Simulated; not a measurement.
# Ga14Cs2, PBE: a self-consistent calculation at fixed positions

Program: an electronic-structure code (development build), plane waves with its own PAW datasets. The cell is strained, with displaced atoms. It was generated, and needn't be a real material.

## Input

Lengths are in Å, energies in eV and positions fractional. Keys for the starting density, mixing and convergence are left out.

```yaml
crystal:
  lattice:
    - [6.518145, -0.084464, -0.105851]
    - [-3.332221, 6.037069, 0.043878]
    - [-3.438261, 2.025233, 10.056701]
  atoms:
    - { symbol: Ga, position: [0.41337, 0.585907, 0.362247] }
    - { symbol: Ga, position: [0.506328, 0.443968, 0.603749] }
    - { symbol: Ga, position: [0.225316, 0.787696, 0.223693] }
    - { symbol: Ga, position: [0.221081, 0.201996, 0.206833] }
    - { symbol: Ga, position: [0.79308, 0.78159, 0.230404] }
    - { symbol: Ga, position: [0.786815, 0.19403, 0.770418] }
    - { symbol: Ga, position: [0.20297, 0.250965, 0.767861] }
    - { symbol: Ga, position: [0.745312, 0.758715, 0.769404] }
    - { symbol: Ga, position: [0.80676, 0.152422, 0.06298] }
    - { symbol: Ga, position: [0.750152, 0.52973, 0.064498] }
    - { symbol: Ga, position: [0.40151, 0.19174, 0.048593] }
    - { symbol: Ga, position: [0.18333, 0.804926, 0.938623] }
    - { symbol: Ga, position: [0.567623, 0.822198, 0.950114] }
    - { symbol: Ga, position: [0.141849, 0.440747, 0.937992] }
    - { symbol: Cs, position: [0.829419, 0.178733, 0.397588] }
    - { symbol: Cs, position: [0.163646, 0.803344, 0.581928] }
kpoints:
  mp_grid: { grid: [3, 3, 2], shift: [0.0, 0.0, 0.0] }
magnetization:
  spin_polarized: false
scf:
  occupations: { method: fermi_dirac }
  lower_state_search: "off"
hamiltonian:
  pseudopotentials: { kind: paw }
  xc: pbe
basis:
  ecutwfc: 420
```

## Result

- Free energy: -64303.4658 eV per cell, -4018.9666 eV per atom (its zero depends on the PAW datasets)
- Energy extrapolated to zero smearing: -64303.4037 eV per cell
- Valence electrons: 200
- k-points at the start of the run: 10
- Spin: not polarised

Electrons near each atom are the smooth valence density's integral over a sphere (radii in Å: Ga 1.40, Cs 1.40). The spheres may overlap, only waves up to 11 Å⁻¹ are summed, and the values aren't ionic charges.

| Atom | Electrons |
|---|---|
| Ga 1 | 12.10 |
| Ga 2 | 11.90 |
| Ga 3 | 12.07 |
| Ga 4 | 11.98 |
| Ga 5 | 11.89 |
| Ga 6 | 11.92 |
| Ga 7 | 11.87 |
| Ga 8 | 11.78 |
| Ga 9 | 12.16 |
| Ga 10 | 12.02 |
| Ga 11 | 12.19 |
| Ga 12 | 12.07 |
| Ga 13 | 12.17 |
| Ga 14 | 12.12 |
| Cs 15 | 6.71 |
| Cs 16 | 6.70 |

Long-wave Fourier components of the smooth valence density, as its integral over the cell times exp(-iG·r), in electrons:

| h k l | d, Å | Re | Im |
|---|---|---|---|
| 0 0 1 | 10.003 | 50.0 | -2.55 |
| 0 1 0 | 5.881 | -5.31 | 1.86 |
| 1 -1 -1 | 5.709 | -3.90 | -1.09 |
| 0 1 1 | 5.559 | 22.7 | -6.97 |
| 1 0 0 | 5.536 | -6.49 | -4.37 |
| 1 0 -1 | 5.351 | 17.1 | 0.80 |
| 1 -1 0 | 5.351 | 19.8 | 11.6 |
| 0 0 2 | 5.002 | -8.21 | -3.50 |
| 0 1 -1 | 4.691 | -0.07 | 0.46 |
| 1 -1 -2 | 4.641 | 9.94 | 7.24 |
| 1 0 1 | 4.458 | -0.98 | 3.86 |
| 0 1 2 | 4.233 | -29.2 | -4.11 |
| 1 0 -2 | 4.181 | -24.8 | -6.10 |
| 1 -1 1 | 4.111 | -23.7 | -1.66 |

This state isn't known to be the ground state.
